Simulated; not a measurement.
# SnF2N2H4SrPt3Al2, a composed functional: a self-consistent calculation at fixed positions

Program: an electronic-structure code (development build), plane waves with its own PAW datasets. The cell is a stack of two films. It was generated, and needn't be a real material.

## Input

Lengths are in Å, energies in eV and positions fractional. Keys for the starting density, mixing and convergence are left out.

```yaml
crystal:
  lattice:
    - [5.571375, -0.001786, -0.002194]
    - [-0.001192, 3.593668, -0.055326]
    - [-0.004558, -0.17229, 11.344848]
  atoms:
    - { symbol: Sn, position: [0.718842, 0.732258, 0.039964] }
    - { symbol: F, position: [0.700579, 0.244059, 0.34743] }
    - { symbol: F, position: [0.03497, 0.740671, 0.136678] }
    - { symbol: "N", position: [0.550473, 0.241781, 0.132629] }
    - { symbol: "N", position: [0.176696, 0.751887, 0.354218] }
    - { symbol: H, position: [0.350176, 0.24089, 0.130126] }
    - { symbol: H, position: [0.376164, 0.740276, 0.35369] }
    - { symbol: H, position: [0.606953, 0.240795, 0.204731] }
    - { symbol: H, position: [0.12113, 0.737379, 0.277164] }
    - { symbol: Sr, position: [0.92566, 0.090712, 0.533216] }
    - { symbol: Pt, position: [0.678837, 0.584269, 0.788777] }
    - { symbol: Pt, position: [0.18091, 0.591697, 0.793885] }
    - { symbol: Pt, position: [0.431242, 0.580182, 0.538335] }
    - { symbol: Al, position: [0.93191, 0.068358, 0.875307] }
    - { symbol: Al, position: [0.437247, 0.080677, 0.706406] }
kpoints:
  mp_grid: { grid: [3, 5, 2], shift: [0.5, 0.0, 0.0] }
magnetization:
  spin_polarized: false
scf:
  occupations: { method: fermi_dirac }
  lower_state_search: "off"
hamiltonian:
  pseudopotentials: { kind: paw }
  xc: { exchange: { pbe: 0.5, rpw86: 0.5 }, correlation: vwn5 }
basis:
  ecutwfc: 420
```

## Result

- Free energy: -51286.3273 eV per cell, -3419.0885 eV per atom (its zero depends on the PAW datasets)
- Energy extrapolated to zero smearing: -51286.2679 eV per cell
- Valence electrons: 112
- k-points at the start of the run: 16
- Spin: not polarised

Electrons near each atom are the smooth valence density's integral over a sphere (radii in Å: Sn 1.40, F 0.96, N 1.02, H 0.66, Sr 1.40, Pt 1.40, Al 1.40). The spheres may overlap, only waves up to 11 Å⁻¹ are summed, and the values aren't ionic charges.

| Atom | Electrons |
|---|---|
| Sn 1 | 12.28 |
| F 2 | 6.66 |
| F 3 | 6.70 |
| N 4 | 5.32 |
| N 5 | 5.12 |
| H 6 | 0.79 |
| H 7 | 0.83 |
| H 8 | 1.28 |
| H 9 | 1.15 |
| Sr 10 | 8.01 |
| Pt 11 | 17.26 |
| Pt 12 | 17.19 |
| Pt 13 | 16.85 |
| Al 14 | 2.57 |
| Al 15 | 2.60 |

Long-wave Fourier components of the smooth valence density, as its integral over the cell times exp(-iG·r), in electrons:

| h k l | d, Å | Re | Im |
|---|---|---|---|
| 0 0 1 | 11.341 | -2.00 | 18.9 |
| 0 0 2 | 5.670 | -4.47 | 0.10 |
| 1 0 0 | 5.571 | -8.66 | 9.06 |
| 1 0 -1 | 5.002 | 2.94 | 15.5 |
| 1 0 1 | 4.999 | 12.0 | 9.69 |
| 1 0 -2 | 3.976 | -7.85 | 0.70 |
| 1 0 2 | 3.973 | -5.23 | 9.96 |
| 0 0 3 | 3.780 | -24.2 | -21.2 |
| 0 1 0 | 3.592 | -26.9 | 24.6 |
| 0 1 -1 | 3.455 | 10.4 | 30.7 |
| 0 1 1 | 3.395 | -10.8 | -10.1 |
| 1 0 -3 | 3.129 | -7.35 | 13.0 |
| 1 0 3 | 3.127 | 7.88 | 7.36 |
| 0 1 -2 | 3.078 | 8.47 | 5.53 |

This state isn't known to be the ground state.
